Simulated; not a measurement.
# P2Cu2K4, r2SCAN: a self-consistent calculation at fixed positions

Program: an electronic-structure code (development build), plane waves with its own PAW datasets. The cell is a known structure type with other elements put in, at an estimated volume. It was generated, and needn't be a real material.

## Input

Lengths are in Å, energies in eV and positions fractional. Keys for the starting density, mixing and convergence are left out.

```yaml
crystal:
  lattice:
    - [4.737926, 3.714828, 0.0]
    - [4.737926, -3.714828, 0.0]
    - [0.0, 0.0, -5.759093]
  atoms:
    - { symbol: P, position: [0.24794, 0.75206, 0.75] }
    - { symbol: P, position: [0.75206, 0.24794, 0.25] }
    - { symbol: Cu, position: [0.5, 0.5, 0.0] }
    - { symbol: Cu, position: [0.5, 0.5, 0.5] }
    - { symbol: K, position: [0.69043, 0.96835, 0.75] }
    - { symbol: K, position: [0.30957, 0.03165, 0.25] }
    - { symbol: K, position: [0.96835, 0.69043, 0.25] }
    - { symbol: K, position: [0.03165, 0.30957, 0.75] }
kpoints:
  mp_grid: { grid: [3, 3, 3], shift: [0.0, 0.0, 0.0] }
magnetization:
  spin_polarized: false
scf:
  occupations: { method: tetrahedron }
  lower_state_search: "off"
hamiltonian:
  pseudopotentials: { kind: paw }
  xc: r2scan
basis:
  ecutwfc: 500
```

## Result

- Free energy: -20953.8866 eV per cell, -2619.2358 eV per atom (its zero depends on the PAW datasets)
- Valence electrons: 84
- k-points at the start of the run: 8
- Spin: not polarised

Electrons near each atom are the smooth valence density's integral over a sphere (radii in Å: P 1.39, Cu 1.40, K 1.40). The spheres may overlap, only waves up to 11 Å⁻¹ are summed, and the values aren't ionic charges.

| Atom | Electrons |
|---|---|
| P 1 | 4.46 |
| P 2 | 4.46 |
| Cu 3 | 18.46 |
| Cu 4 | 18.46 |
| K 5 | 7.87 |
| K 6 | 7.87 |
| K 7 | 7.87 |
| K 8 | 7.87 |

Long-wave Fourier components of the smooth valence density, as its integral over the cell times exp(-iG·r), in electrons:

| h k l | d, Å | Re | Im |
|---|---|---|---|
| 0 1 0 | 5.847 | -26.0 | 0.00 |
| 1 0 0 | 5.847 | -26.0 | 0.00 |
| 1 1 0 | 4.738 | 26.3 | 0.00 |
| 0 1 1 | 4.103 | 3.02 | 0.00 |
| 0 1 -1 | 4.103 | -3.02 | 0.00 |
| 1 0 1 | 4.103 | -3.02 | 0.00 |
| 1 0 -1 | 4.103 | 3.02 | 0.00 |
| 1 -1 0 | 3.715 | 21.9 | 0.00 |
| 1 -1 1 | 3.122 | -20.4 | 0.00 |
| 1 -1 -1 | 3.122 | 20.4 | 0.00 |
| 0 2 0 | 2.923 | 27.4 | 0.00 |
| 2 0 0 | 2.923 | 27.4 | 0.00 |
| 1 2 0 | 2.907 | -41.2 | 0.00 |
| 2 1 0 | 2.907 | -41.2 | 0.00 |

This state isn't known to be the ground state.
